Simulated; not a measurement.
# Si2EuAu2, r2SCAN: a self-consistent calculation at fixed positions

Program: an electronic-structure code (development build), plane waves with its own PAW datasets. The cell matches entry 1510397 of the Crystallography Open Database, at 0.997 times its volume per atom.

## Input

Lengths are in Å, energies in eV and positions fractional. Keys for the starting density, mixing and convergence are left out.

```yaml
crystal:
  lattice:
    - [-2.17843697, 2.17843697, 5.05505251]
    - [2.17843697, -2.17843697, 5.05505251]
    - [2.17843697, 2.17843697, -5.05505251]
  atoms:
    - { symbol: Si, position: [0.38, 0.38, 0.0] }
    - { symbol: Si, position: [0.62, 0.62, 0.0] }
    - { symbol: Eu, position: [0.0, 0.0, 0.0] }
    - { symbol: Au, position: [0.75, 0.25, 0.5] }
    - { symbol: Au, position: [0.25, 0.75, 0.5] }
kpoints:
  mp_grid: { grid: [5, 5, 6], shift: [0.5, 0.5, 0.0] }
magnetization:
  spin_polarized: false
scf:
  occupations: { method: fermi_dirac }
  lower_state_search: standard
hamiltonian:
  pseudopotentials: { kind: paw }
  xc: r2scan
basis:
  ecutwfc: 500
```

## Result

- Free energy: -36381.0042 eV per cell, -7276.2008 eV per atom (its zero depends on the PAW datasets)
- Energy extrapolated to zero smearing: -36380.9467 eV per cell
- Valence electrons: 63
- k-points at the start of the run: 48
- Spin: not polarised

Electrons near each atom are the smooth valence density's integral over a sphere (radii in Å: Si 1.40, Eu 1.40, Au 1.40). The spheres may overlap, only waves up to 11 Å⁻¹ are summed, and the values aren't ionic charges.

| Atom | Electrons |
|---|---|
| Si 1 | 3.52 |
| Si 2 | 3.52 |
| Eu 3 | 14.66 |
| Au 4 | 18.07 |
| Au 5 | 18.07 |

Long-wave Fourier components of the smooth valence density, as its integral over the cell times exp(-iG·r), in electrons:

| h k l | d, Å | Re | Im |
|---|---|---|---|
| 1 1 -1 | 5.055 | -17.9 | 0.00 |
| 0 1 0 | 4.001 | 9.00 | 0.00 |
| 0 1 -1 | 4.001 | 9.00 | 0.00 |
| 1 0 0 | 4.001 | 9.00 | 0.00 |
| 1 0 -1 | 4.001 | 9.00 | 0.00 |
| 0 0 1 | 3.081 | -12.0 | 0.00 |
| 1 -1 0 | 3.081 | -12.0 | 0.00 |
| 1 2 -2 | 2.666 | 9.37 | 0.00 |
| 1 2 -1 | 2.666 | 9.37 | 0.00 |
| 2 1 -2 | 2.666 | 9.37 | 0.00 |
| 2 1 -1 | 2.666 | 9.37 | 0.00 |
| 0 2 -1 | 2.631 | 29.1 | 0.00 |
| 1 1 0 | 2.631 | 29.1 | 0.00 |
| 1 1 -2 | 2.631 | 29.1 | 0.00 |

This state isn't known to be the ground state.
